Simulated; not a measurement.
# CaSr, r2SCAN0: a self-consistent calculation at fixed positions

Program: an electronic-structure code (development build), plane waves with its own PAW datasets. The cell is a known structure type with other elements put in, then strained and with its atoms displaced. It was generated, and needn't be a real material.

## Input

Lengths are in Å, energies in eV and positions fractional. Keys for the starting density, mixing and convergence are left out.

```yaml
crystal:
  lattice:
    - [0.004898, 3.27093, 3.276191]
    - [3.273683, 0.002029, 3.27906]
    - [3.273136, 3.273252, 0.002576]
  atoms:
    - { symbol: Ca, position: [0.995708, 0.018472, 0.006949] }
    - { symbol: Sr, position: [0.499343, 0.460844, 0.517358] }
kpoints:
  mp_grid: { grid: [3, 3, 3], shift: [0, 0, 0] }
magnetization:
  spin_polarized: false
scf:
  occupations: { method: fermi_dirac }
hamiltonian:
  pseudopotentials: { kind: paw }
  xc: r2scan0
basis:
  ecutwfc: 500
```

## Result

The hybrid ran on the mesh above. Its free energy and density were then corrected to a 5×5×5 mesh, by adding the change that an r2SCAN run showed between the two meshes.

- Free energy: -5374.9707 eV per cell, -2687.4854 eV per atom (its zero depends on the PAW datasets)
- Valence electrons: 20
- k-points at the start of the run: 14
- Spin: not polarised

Electrons near each atom are the smooth valence density's integral over a sphere (radii in Å: Ca 1.40, Sr 1.40). The spheres may overlap, only waves up to 11 Å⁻¹ are summed, and the values aren't ionic charges.

| Atom | Electrons |
|---|---|
| Ca 1 | 8.44 |
| Sr 2 | 8.09 |

Long-wave Fourier components of the smooth valence density, as its integral over the cell times exp(-iG·r), in electrons:

| h k l | d, Å | Re | Im |
|---|---|---|---|
| 1 1 1 | 3.783 | 0.76 | -1.66 |
| 0 1 0 | 3.780 | 0.88 | -2.13 |
| 0 0 1 | 3.779 | 0.79 | 0.34 |
| 1 0 0 | 3.775 | 0.76 | 0.15 |
| 1 1 0 | 3.276 | 10.5 | 0.69 |
| 1 0 1 | 3.271 | 10.7 | -0.61 |
| 0 1 1 | 3.271 | 10.6 | -0.26 |
| 1 2 1 | 2.317 | 7.27 | 0.15 |
| 0 1 -1 | 2.315 | 7.43 | 0.81 |
| 2 1 1 | 2.315 | 7.59 | 0.01 |
| 1 1 2 | 2.314 | 7.58 | -0.67 |
| 1 0 -1 | 2.313 | 7.60 | 0.68 |
| 1 -1 0 | 2.311 | 7.49 | -0.15 |
| 2 2 1 | 1.976 | 1.36 | -1.66 |

This state isn't known to be the ground state.
